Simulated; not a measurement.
# AlO3H3, PBE: a self-consistent calculation at fixed positions

Program: an electronic-structure code (development build), plane waves with its own PAW datasets. The system is an isolated atom, molecule or cluster in a periodic box.

## Input

Lengths are in Å, energies in eV and positions fractional. Keys for the starting density, mixing and convergence are left out.

```yaml
crystal:
  lattice:
    - [14.403914, 0.0, 0.0]
    - [0.0, 14.044879, 0.0]
    - [0.0, 0.0, 13.41647]
  atoms:
    - { symbol: Al, position: [0.519561551, 0.538587681, 0.485291076] }
    - { symbol: O, position: [0.526181855, 0.451441566, 0.400867548] }
    - { symbol: H, position: [0.556782006, 0.382931556, 0.430755348] }
    - { symbol: O, position: [0.597851574, 0.617068444, 0.550870467] }
    - { symbol: H, position: [0.62661347, 0.589973299, 0.595717056] }
    - { symbol: O, position: [0.387004187, 0.54307008, 0.554372553] }
    - { symbol: H, position: [0.37338653, 0.509240993, 0.599132452] }
kpoints:
  mp_grid: { grid: [1, 1, 1], shift: [0.0, 0.0, 0.0] }
magnetization:
  spin_polarized: false
scf:
  occupations: { method: fermi_dirac }
  lower_state_search: "off"
hamiltonian:
  pseudopotentials: { kind: paw }
  xc: pbe
basis:
  ecutwfc: 420
```

## Result

- Free energy: -2285.1791 eV per cell, -326.4542 eV per atom (its zero depends on the PAW datasets)
- Energy extrapolated to zero smearing: -2285.1791 eV per cell
- Valence electrons: 24
- k-points at the start of the run: 1
- Spin: not polarised

Electrons near each atom are the smooth valence density's integral over a sphere (radii in Å: Al 1.40, O 0.95, H 0.66). The spheres may overlap, only waves up to 11 Å⁻¹ are summed, and the values aren't ionic charges.

| Atom | Electrons |
|---|---|
| Al 1 | 3.10 |
| O 2 | 5.76 |
| H 3 | 0.70 |
| O 4 | 5.99 |
| H 5 | 1.51 |
| O 6 | 5.93 |
| H 7 | 1.65 |

Long-wave Fourier components of the smooth valence density, as its integral over the cell times exp(-iG·r), in electrons:

| h k l | d, Å | Re | Im |
|---|---|---|---|
| 1 0 0 | 14.404 | -20.1 | 0.98 |
| 0 1 0 | 14.045 | -20.9 | 4.53 |
| 0 0 1 | 13.416 | -21.2 | 0.86 |
| 1 1 0 | 10.056 | 16.4 | -3.13 |
| 1 -1 0 | 10.056 | 18.8 | 3.17 |
| 1 0 1 | 9.817 | 18.7 | -0.64 |
| 1 0 -1 | 9.817 | 16.7 | -0.97 |
| 0 1 1 | 9.701 | 14.9 | -4.86 |
| 0 1 -1 | 9.701 | 21.9 | -4.03 |
| 1 1 1 | 8.046 | -12.5 | 1.85 |
| 1 1 -1 | 8.046 | -16.0 | 4.24 |
| 1 -1 1 | 8.046 | -20.7 | -3.01 |
| 1 -1 -1 | 8.046 | -12.4 | -3.56 |
| 2 0 0 | 7.202 | 10.7 | -2.43 |

This state isn't known to be the ground state.
